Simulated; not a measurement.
# Re2Ga2B2, PBE: a self-consistent calculation at fixed positions

Program: an electronic-structure code (development build), plane waves with its own PAW datasets. The cell is a known structure type with other elements put in, at an estimated volume. It was generated, and needn't be a real material.

## Input

Lengths are in Å, energies in eV and positions fractional. Keys for the starting density, mixing and convergence are left out.

```yaml
crystal:
  lattice:
    - [2.994053, 0.0, 0.0]
    - [0.0, 2.994053, 0.0]
    - [0.0, 0.0, 7.549339]
  atoms:
    - { symbol: Re, position: [0.75, 0.75, 0.73063], spin: 2.0 }
    - { symbol: Re, position: [0.25, 0.25, 0.26937], spin: 2.0 }
    - { symbol: Ga, position: [0.25, 0.25, 0.9146] }
    - { symbol: Ga, position: [0.75, 0.75, 0.0854] }
    - { symbol: B, position: [0.75, 0.75, 0.4152] }
    - { symbol: B, position: [0.25, 0.25, 0.5848] }
kpoints:
  mp_grid: { grid: [6, 6, 3], shift: [0.0, 0.0, 0.0] }
magnetization:
  spin_polarized: true
scf:
  occupations: { method: tetrahedron }
hamiltonian:
  pseudopotentials: { kind: paw }
  xc: pbe
basis:
  ecutwfc: 420
```

## Result

- Free energy: -29611.2388 eV per cell, -4935.2065 eV per atom (its zero depends on the PAW datasets)
- Valence electrons: 62
- k-points at the start of the run: 20
- Spin: collinear, with every site's spin moment under 0.01 μB

Electrons near each atom are the smooth valence density's integral over a sphere (radii in Å: Re 1.40, Ga 1.40, B 1.15). The spheres may overlap, only waves up to 11 Å⁻¹ are summed, and the values aren't ionic charges.

| Atom | Electrons |
|---|---|
| Re 1 | 14.08 |
| Re 2 | 14.08 |
| Ga 3 | 13.03 |
| Ga 4 | 13.03 |
| B 5 | 2.68 |
| B 6 | 2.68 |

Long-wave Fourier components of the smooth valence density, as its integral over the cell times exp(-iG·r), in electrons:

| h k l | d, Å | Re | Im |
|---|---|---|---|
| 0 0 1 | 7.549 | 13.0 | 0.00 |
| 0 0 2 | 3.775 | -8.17 | 0.00 |
| 0 1 1 | 2.783 | -4.92 | 0.00 |
| 0 1 -1 | 2.783 | 4.92 | 0.00 |
| 1 0 1 | 2.783 | -4.92 | 0.00 |
| 1 0 -1 | 2.783 | 4.92 | 0.00 |
| 0 0 3 | 2.516 | 4.09 | 0.00 |
| 0 1 2 | 2.346 | 15.2 | 0.00 |
| 0 1 -2 | 2.346 | -15.2 | 0.00 |
| 1 0 2 | 2.346 | 15.2 | 0.00 |
| 1 0 -2 | 2.346 | -15.2 | 0.00 |
| 1 1 0 | 2.117 | -25.6 | 0.00 |
| 1 -1 0 | 2.117 | 25.6 | 0.00 |
| 1 1 1 | 2.038 | -10.2 | 0.00 |

This state isn't known to be the ground state.
